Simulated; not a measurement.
# ZnS4Cd, r2SCAN with spin-orbit coupling: a self-consistent calculation at fixed positions

Program: an electronic-structure code (development build), plane waves with its own PAW datasets. The cell is a known structure type with other elements put in, at an estimated volume. It was generated, and needn't be a real material.

## Input

Lengths are in Å, energies in eV and positions fractional. Keys for the starting density, mixing and convergence are left out.

```yaml
crystal:
  lattice:
    - [0.0, 0.0, 4.243237]
    - [5.624984, -5.624984, 2.121618]
    - [5.624984, 5.624984, -2.121618]
  atoms:
    - { symbol: Zn, position: [0.0, 0.0, 0.0] }
    - { symbol: S, position: [0.424, 0.014, 0.282] }
    - { symbol: S, position: [0.562, 0.282, 0.986] }
    - { symbol: S, position: [0.156, 0.986, 0.718] }
    - { symbol: S, position: [0.858, 0.718, 0.014] }
    - { symbol: Cd, position: [0.75, 0.5, 0.5] }
kpoints:
  mp_grid: { grid: [5, 3, 3], shift: [0.0, 0.5, 0.5] }
magnetization:
  noncollinear: true
  spin_orbit: true
scf:
  occupations: { method: fermi_dirac }
hamiltonian:
  pseudopotentials: { kind: paw_fr }
  xc: r2scan
basis:
  ecutwfc: 500
```

## Result

- Free energy: -15197.0051 eV per cell, -2532.8342 eV per atom (its zero depends on the PAW datasets)
- Energy extrapolated to zero smearing: -15196.7459 eV per cell
- Valence electrons: 56
- k-points at the start of the run: 23
- Spin: spinor wavefunctions, with every site's spin moment under 0.01 μB

Electrons near each atom are the smooth valence density's integral over a sphere (radii in Å: Zn 1.40, S 1.32, Cd 1.40). The spheres may overlap, only waves up to 11 Å⁻¹ are summed, and the values aren't ionic charges.

| Atom | Electrons |
|---|---|
| Zn 1 | 10.92 |
| S 2 | 4.83 |
| S 3 | 4.83 |
| S 4 | 4.83 |
| S 5 | 4.83 |
| Cd 6 | 18.45 |

Long-wave Fourier components of the smooth valence density, as its integral over the cell times exp(-iG·r), in electrons:

| h k l | d, Å | Re | Im |
|---|---|---|---|
| 0 0 1 | 7.955 | 1.16 | 0.00 |
| 0 1 0 | 7.955 | 1.16 | 0.00 |
| 0 1 1 | 5.625 | 24.1 | 0.00 |
| 0 1 -1 | 5.625 | 24.1 | 0.00 |
| 0 0 2 | 3.978 | 25.5 | 0.00 |
| 0 2 0 | 3.978 | 25.5 | 0.00 |
| 1 0 -1 | 3.970 | 7.20 | -15.1 |
| 1 1 0 | 3.970 | 7.20 | -15.1 |
| 1 1 -1 | 3.970 | 7.20 | 15.1 |
| 1 0 0 | 3.970 | 7.20 | 15.1 |
| 0 1 2 | 3.558 | -11.7 | 0.00 |
| 0 1 -2 | 3.558 | -14.3 | 0.00 |
| 0 2 1 | 3.558 | -14.3 | 0.00 |
| 0 2 -1 | 3.558 | -11.7 | 0.00 |

A later search on this cell and these settings reached a lower state, so the state above isn't the ground state.
